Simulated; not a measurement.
# Er2Si2Te2H4PtN2, a composed functional: a self-consistent calculation at fixed positions

Program: an electronic-structure code (development build), plane waves with its own PAW datasets. The cell is a stack of two films. It was generated, and needn't be a real material.

## Input

Lengths are in Å, energies in eV and positions fractional. Keys for the starting density, mixing and convergence are left out.

```yaml
crystal:
  lattice:
    - [4.246273, -0.039738, 0.045143]
    - [-1.083578, 4.003164, 0.031567]
    - [0.153786, 0.154576, 13.974444]
  atoms:
    - { symbol: Er, position: [0.026059, 0.686773, 0.472135] }
    - { symbol: Er, position: [0.538914, 0.159076, 0.181439] }
    - { symbol: Si, position: [0.048812, 0.14931, 0.305269] }
    - { symbol: Si, position: [0.561826, 0.646869, 0.33212] }
    - { symbol: Te, position: [0.027714, 0.640172, 0.099393] }
    - { symbol: Te, position: [0.536718, 0.168812, 0.544208] }
    - { symbol: H, position: [0.484516, 0.73244, 0.882315] }
    - { symbol: H, position: [0.288254, 0.893826, 0.759939] }
    - { symbol: H, position: [0.87628, 0.464612, 0.759748] }
    - { symbol: H, position: [0.076522, 0.323981, 0.874522] }
    - { symbol: Pt, position: [0.135271, 0.596166, 0.812967] }
    - { symbol: "N", position: [0.538135, 0.265209, 0.891048] }
    - { symbol: "N", position: [0.824557, 0.94348, 0.738175] }
kpoints:
  mp_grid: { grid: [5, 5, 2], shift: [0.5, 0.5, 0.0] }
magnetization:
  spin_polarized: false
scf:
  occupations: { method: fermi_dirac, width: 0.1028 }
  lower_state_search: "off"
hamiltonian:
  pseudopotentials: { kind: paw }
  xc: { exchange: r2scan, correlation: pbe }
basis:
  ecutwfc: 500
```

## Result

- Free energy: -52810.6477 eV per cell, -4062.3575 eV per atom (its zero depends on the PAW datasets)
- Energy extrapolated to zero smearing: -52810.2101 eV per cell
- Valence electrons: 116
- k-points at the start of the run: 26
- Spin: not polarised

Electrons near each atom are the smooth valence density's integral over a sphere (radii in Å: Er 1.40, Si 1.40, Te 1.40, H 0.66, Pt 1.40, N 1.02). The spheres may overlap, only waves up to 11 Å⁻¹ are summed, and the values aren't ionic charges.

| Atom | Electrons |
|---|---|
| Er 1 | 20.07 |
| Er 2 | 20.12 |
| Si 3 | 3.23 |
| Si 4 | 3.20 |
| Te 5 | 14.19 |
| Te 6 | 14.23 |
| H 7 | 0.55 |
| H 8 | 0.82 |
| H 9 | 0.95 |
| H 10 | 0.89 |
| Pt 11 | 17.73 |
| N 12 | 4.15 |
| N 13 | 4.18 |

Long-wave Fourier components of the smooth valence density, as its integral over the cell times exp(-iG·r), in electrons:

| h k l | d, Å | Re | Im |
|---|---|---|---|
| 0 0 1 | 13.970 | -5.88 | -7.33 |
| 0 0 2 | 6.985 | 1.48 | -7.13 |
| 0 0 3 | 4.657 | -56.2 | -11.7 |
| 1 0 0 | 4.087 | 7.56 | -4.06 |
| 0 1 0 | 3.992 | -7.33 | 5.48 |
| 1 0 1 | 3.951 | 4.44 | 6.17 |
| 1 0 -1 | 3.895 | -9.63 | -13.3 |
| 0 1 1 | 3.861 | -14.3 | -13.0 |
| 0 1 -1 | 3.816 | 2.44 | 3.57 |
| 1 0 2 | 3.570 | 20.2 | 14.7 |
| 0 1 2 | 3.499 | -19.3 | -3.11 |
| 0 0 4 | 3.492 | 5.66 | -2.49 |
| 1 0 -2 | 3.487 | 0.66 | -13.9 |
| 0 1 -2 | 3.433 | 8.18 | 23.7 |

This state isn't known to be the ground state.
